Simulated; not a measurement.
# Pb2O6Rb4, a composed functional: a self-consistent calculation at fixed positions

Program: an electronic-structure code (development build), plane waves with its own PAW datasets. The cell is a slab in vacuum. It was generated, and needn't be a real material.

## Input

Lengths are in Å, energies in eV and positions fractional. Keys for the starting density, mixing and convergence are left out.

```yaml
crystal:
  lattice:
    - [6.753646, 0.0, 0.0]
    - [-0.015671, 6.094339, 0.0]
    - [0.0, 0.0, 22.06701162]
  atoms:
    - { symbol: Pb, position: [0.036734, 0.73196, 0.45938979] }
    - { symbol: Pb, position: [0.194673, 0.191244, 0.42406206] }
    - { symbol: O, position: [0.31339, 0.976423, 0.46127451] }
    - { symbol: O, position: [0.905303, 0.502238, 0.40530512] }
    - { symbol: O, position: [0.890996, 0.973423, 0.40960401] }
    - { symbol: O, position: [0.230883, 0.47295, 0.46603073] }
    - { symbol: O, position: [0.888681, 0.798923, 0.54993651] }
    - { symbol: O, position: [0.74013, 0.318318, 0.61480965] }
    - { symbol: Rb, position: [0.435951, 0.712485, 0.57865164] }
    - { symbol: Rb, position: [0.10282, 0.228611, 0.59246041] }
    - { symbol: Rb, position: [0.590922, 0.755055, 0.38519035] }
    - { symbol: Rb, position: [0.638614, 0.240898, 0.4957945] }
kpoints:
  mp_grid: { grid: [3, 3, 1], shift: [0.5, 0.5, 0.0] }
magnetization:
  spin_polarized: false
scf:
  occupations: { method: fermi_dirac }
  lower_state_search: "off"
hamiltonian:
  pseudopotentials: { kind: paw }
  xc: { exchange: r2scan, correlation: pbe }
efield:
  axis: 3
  dipole_correction: true
  amplitude: 0.056
basis:
  ecutwfc: 500
```

## Result

- Free energy: -40351.2378 eV per cell, -3362.6031 eV per atom (its zero depends on the PAW datasets)
- Energy extrapolated to zero smearing: -40351.0705 eV per cell
- Valence electrons: 100
- k-points at the start of the run: 5
- Spin: not polarised

Electrons near each atom are the smooth valence density's integral over a sphere (radii in Å: Pb 1.40, O 0.95, Rb 1.40). The spheres may overlap, only waves up to 11 Å⁻¹ are summed, and the values aren't ionic charges.

| Atom | Electrons |
|---|---|
| Pb 1 | 12.25 |
| Pb 2 | 12.76 |
| O 3 | 5.89 |
| O 4 | 5.60 |
| O 5 | 5.61 |
| O 6 | 5.77 |
| O 7 | 5.45 |
| O 8 | 5.40 |
| Rb 9 | 7.45 |
| Rb 10 | 7.49 |
| Rb 11 | 7.53 |
| Rb 12 | 7.50 |

Long-wave Fourier components of the smooth valence density, as its integral over the cell times exp(-iG·r), in electrons:

| h k l | d, Å | Re | Im |
|---|---|---|---|
| 0 0 1 | 22.067 | -88.1 | -10.4 |
| 0 0 2 | 11.034 | 57.4 | 18.1 |
| 0 0 3 | 7.356 | -20.4 | -21.8 |
| 1 0 0 | 6.754 | 16.1 | -5.56 |
| 1 0 1 | 6.458 | -18.0 | 2.43 |
| 1 0 -1 | 6.458 | -11.6 | 11.0 |
| 0 1 0 | 6.094 | 1.92 | 1.59 |
| 0 1 1 | 5.874 | 3.26 | -4.99 |
| 0 1 -1 | 5.874 | -7.44 | 1.09 |
| 1 0 2 | 5.760 | 17.5 | -0.88 |
| 1 0 -2 | 5.760 | 4.58 | -17.4 |
| 0 0 4 | 5.517 | -9.92 | 21.5 |
| 0 1 2 | 5.335 | -4.45 | 7.65 |
| 0 1 -2 | 5.335 | 9.18 | -1.94 |

This state isn't known to be the ground state.
